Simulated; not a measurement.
# H8Hf4, a composed functional: a self-consistent calculation at fixed positions

Program: an electronic-structure code (development build), plane waves with its own PAW datasets. The cell is a slab in vacuum. It was generated, and needn't be a real material.

## Input

Lengths are in Å, energies in eV and positions fractional. Keys for the starting density, mixing and convergence are left out.

```yaml
crystal:
  lattice:
    - [3.291574, 0.0, 0.0]
    - [-0.39646, 3.270597, 0.0]
    - [0.0, 0.0, 26.03781866]
  atoms:
    - { symbol: H, position: [0.373273, 0.124488, 0.32644824] }
    - { symbol: H, position: [0.921196, 0.678604, 0.43056904] }
    - { symbol: H, position: [0.395162, 0.107433, 0.51331117] }
    - { symbol: H, position: [0.907301, 0.573754, 0.61235688] }
    - { symbol: H, position: [0.843064, 0.661299, 0.33566874] }
    - { symbol: H, position: [0.393782, 0.106606, 0.42346773] }
    - { symbol: H, position: [0.901757, 0.570172, 0.51394197] }
    - { symbol: H, position: [0.326517, 0.159098, 0.61620512] }
    - { symbol: Hf, position: [0.341918, 0.5738, 0.37664664] }
    - { symbol: Hf, position: [0.91539, 0.04662, 0.47027491] }
    - { symbol: Hf, position: [0.395656, 0.644564, 0.57339042] }
    - { symbol: Hf, position: [0.864666, 0.075815, 0.67355176] }
kpoints:
  mp_grid: { grid: [6, 6, 1], shift: [0.5, 0.5, 0.0] }
magnetization:
  spin_polarized: false
scf:
  occupations: { method: fermi_dirac }
  lower_state_search: "off"
hamiltonian:
  pseudopotentials: { kind: paw }
  xc: { exchange: r2scan, correlation: pbesol }
efield:
  axis: 3
  dipole_correction: true
basis:
  ecutwfc: 500
```

## Result

- Free energy: -63111.1620 eV per cell, -5259.2635 eV per atom (its zero depends on the PAW datasets)
- Energy extrapolated to zero smearing: -63111.1093 eV per cell
- Valence electrons: 112
- k-points at the start of the run: 18
- Spin: not polarised

Electrons near each atom are the smooth valence density's integral over a sphere (radii in Å: H 0.66, Hf 1.40). The spheres may overlap, only waves up to 11 Å⁻¹ are summed, and the values aren't ionic charges.

| Atom | Electrons |
|---|---|
| H 1 | 0.66 |
| H 2 | 0.86 |
| H 3 | 0.74 |
| H 4 | 0.75 |
| H 5 | 0.70 |
| H 6 | 0.76 |
| H 7 | 0.74 |
| H 8 | 0.74 |
| Hf 9 | 23.94 |
| Hf 10 | 24.33 |
| Hf 11 | 24.01 |
| Hf 12 | 23.70 |

Long-wave Fourier components of the smooth valence density, as its integral over the cell times exp(-iG·r), in electrons:

| h k l | d, Å | Re | Im |
|---|---|---|---|
| 0 0 1 | 26.038 | -85.1 | 10.4 |
| 0 0 2 | 13.019 | 27.2 | -5.42 |
| 0 0 3 | 8.679 | 16.5 | -9.65 |
| 0 0 4 | 6.510 | -22.0 | 15.4 |
| 0 0 5 | 5.208 | 3.36 | -2.90 |
| 0 0 6 | 4.340 | 9.57 | -13.5 |
| 0 0 7 | 3.720 | -3.65 | 11.4 |
| 0 1 0 | 3.271 | 6.15 | 8.95 |
| 1 0 0 | 3.268 | 3.62 | -3.88 |
| 0 0 8 | 3.255 | -9.75 | 14.7 |
| 0 1 1 | 3.245 | 2.92 | 7.12 |
| 0 1 -1 | 3.245 | -8.91 | -26.4 |
| 1 0 1 | 3.242 | -17.0 | 14.0 |
| 1 0 -1 | 3.242 | 14.4 | -2.62 |

This state isn't known to be the ground state.
